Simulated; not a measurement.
# RuBrCl2, a composed functional: a self-consistent calculation at fixed positions

Program: an electronic-structure code (development build), plane waves with its own PAW datasets. The system is an isolated atom, molecule or cluster in a periodic box.

## Input

Lengths are in Å, energies in eV and positions fractional. Keys for the starting density, mixing and convergence are left out.

```yaml
crystal:
  lattice:
    - [10.610283, 0.0, 0.0]
    - [0.0, 11.038011, 0.0]
    - [0.0, 0.0, 9.705275]
  atoms:
    - { symbol: Ru, position: [0.508506859, 0.521455475, 0.398782871], spin: 2 }
    - { symbol: Br, position: [0.644802397, 0.576063944, 0.611680573] }
    - { symbol: Cl, position: [0.355197603, 0.658566489, 0.388319427] }
    - { symbol: Cl, position: [0.417061321, 0.341433511, 0.451119542] }
kpoints:
  mp_grid: { grid: [1, 1, 1], shift: [0, 0, 0] }
magnetization:
  spin_polarized: true
scf:
  occupations: { method: fermi_dirac }
hamiltonian:
  pseudopotentials: { kind: paw }
  xc: { preset: r2scan0, exx: 0.251 }
basis:
  ecutwfc: 500
```

## Result

- Free energy: -10848.5064 eV per cell, -2712.1266 eV per atom (its zero depends on the PAW datasets)
- Energy extrapolated to zero smearing: -10848.5064 eV per cell
- Valence electrons: 37
- k-points at the start of the run: 1
- Spin: collinear
- Total spin moment of the cell: about 5.0 μB

Electrons near each atom are the smooth valence density's integral over a sphere (radii in Å: Ru 1.40, Br 1.40, Cl 1.28). The spheres may overlap, only waves up to 11 Å⁻¹ are summed, and the values aren't ionic charges. The spin moments are the program's own, from other spheres that don't overlap.

| Atom | Electrons | Spin moment, μB |
|---|---|---|
| Ru 1 | 14.57 | 3.01 |
| Br 2 | 6.01 | 0.27 |
| Cl 3 | 6.24 | 0.28 |
| Cl 4 | 6.22 | 0.28 |

Long-wave Fourier components of the smooth valence density, as its integral over the cell times exp(-iG·r), in electrons:

| h k l | d, Å | Re | Im |
|---|---|---|---|
| 0 1 0 | 11.038 | -28.0 | 5.06 |
| 1 0 0 | 10.610 | -28.9 | -2.68 |
| 0 0 1 | 9.705 | -28.4 | -10.7 |
| 1 1 0 | 7.649 | 21.8 | -2.87 |
| 1 -1 0 | 7.649 | 23.4 | 1.75 |
| 0 1 1 | 7.289 | 22.5 | 5.24 |
| 0 1 -1 | 7.289 | 20.3 | -10.6 |
| 1 0 1 | 7.161 | 15.5 | 12.4 |
| 1 0 -1 | 7.161 | 29.3 | -7.52 |
| 1 1 1 | 6.008 | -12.6 | -9.95 |
| 1 1 -1 | 6.008 | -20.0 | 12.1 |
| 1 -1 1 | 6.008 | -13.3 | -5.69 |
| 1 -1 -1 | 6.008 | -23.5 | 4.14 |
| 0 2 0 | 5.519 | 11.1 | -7.91 |

This state isn't known to be the ground state.
